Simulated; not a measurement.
# Th4S4, LDA: a self-consistent calculation at fixed positions

Program: an electronic-structure code (development build), plane waves with its own PAW datasets. The cell is disordered. It was generated, and needn't be a real material.

## Input

Lengths are in Å, energies in eV and positions fractional. Keys for the starting density, mixing and convergence are left out.

```yaml
crystal:
  lattice:
    - [5.547191, -0.511246, 0.754046]
    - [-0.492209, 5.144571, -0.842052]
    - [0.023311, -0.616096, 7.380715]
  atoms:
    - { symbol: Th, position: [0.955889, 0.004924, 0.43471] }
    - { symbol: Th, position: [0.122581, 0.442494, 0.138967] }
    - { symbol: Th, position: [0.287383, 0.628247, 0.592994] }
    - { symbol: Th, position: [0.692347, 0.566771, 0.901469] }
    - { symbol: S, position: [0.655126, 0.016353, 0.777284] }
    - { symbol: S, position: [0.657437, 0.058041, 0.167591] }
    - { symbol: S, position: [0.205272, 0.914952, 0.970493] }
    - { symbol: S, position: [0.762029, 0.485067, 0.500379] }
kpoints:
  mp_grid: { grid: [4, 4, 3], shift: [0.5, 0.0, 0.0] }
magnetization:
  spin_polarized: false
scf:
  occupations: { method: fermi_dirac }
  lower_state_search: "off"
hamiltonian:
  pseudopotentials: { kind: paw }
  xc: lda
basis:
  ecutwfc: 420
```

## Result

- Free energy: -54974.5314 eV per cell, -6871.8164 eV per atom (its zero depends on the PAW datasets)
- Energy extrapolated to zero smearing: -54974.3892 eV per cell
- Valence electrons: 72
- k-points at the start of the run: 24
- Spin: not polarised

Electrons near each atom are the smooth valence density's integral over a sphere (radii in Å: Th 1.40, S 1.32). The spheres may overlap, only waves up to 11 Å⁻¹ are summed, and the values aren't ionic charges.

| Atom | Electrons |
|---|---|
| Th 1 | 8.65 |
| Th 2 | 8.63 |
| Th 3 | 8.63 |
| Th 4 | 8.63 |
| S 5 | 5.49 |
| S 6 | 5.28 |
| S 7 | 5.34 |
| S 8 | 5.47 |

Long-wave Fourier components of the smooth valence density, as its integral over the cell times exp(-iG·r), in electrons:

| h k l | d, Å | Re | Im |
|---|---|---|---|
| 0 0 1 | 7.150 | 0.55 | 1.27 |
| 1 0 0 | 5.476 | 5.51 | 4.27 |
| 0 1 0 | 5.001 | -3.76 | 5.51 |
| 0 1 -1 | 4.600 | 6.39 | 1.25 |
| 1 0 1 | 4.574 | -7.02 | -8.74 |
| 1 0 -1 | 4.152 | -1.54 | 8.35 |
| 1 -1 0 | 4.066 | -3.04 | 6.06 |
| 1 -1 1 | 3.995 | 1.38 | -3.73 |
| 0 1 1 | 3.731 | -6.63 | -3.28 |
| 0 0 2 | 3.575 | 7.84 | -1.63 |
| 1 1 0 | 3.407 | 4.14 | 1.44 |
| 0 1 -2 | 3.268 | -2.01 | -1.73 |
| 1 -1 -1 | 3.203 | -5.22 | -3.33 |
| 1 1 -1 | 3.186 | -11.6 | -5.29 |

This state isn't known to be the ground state.
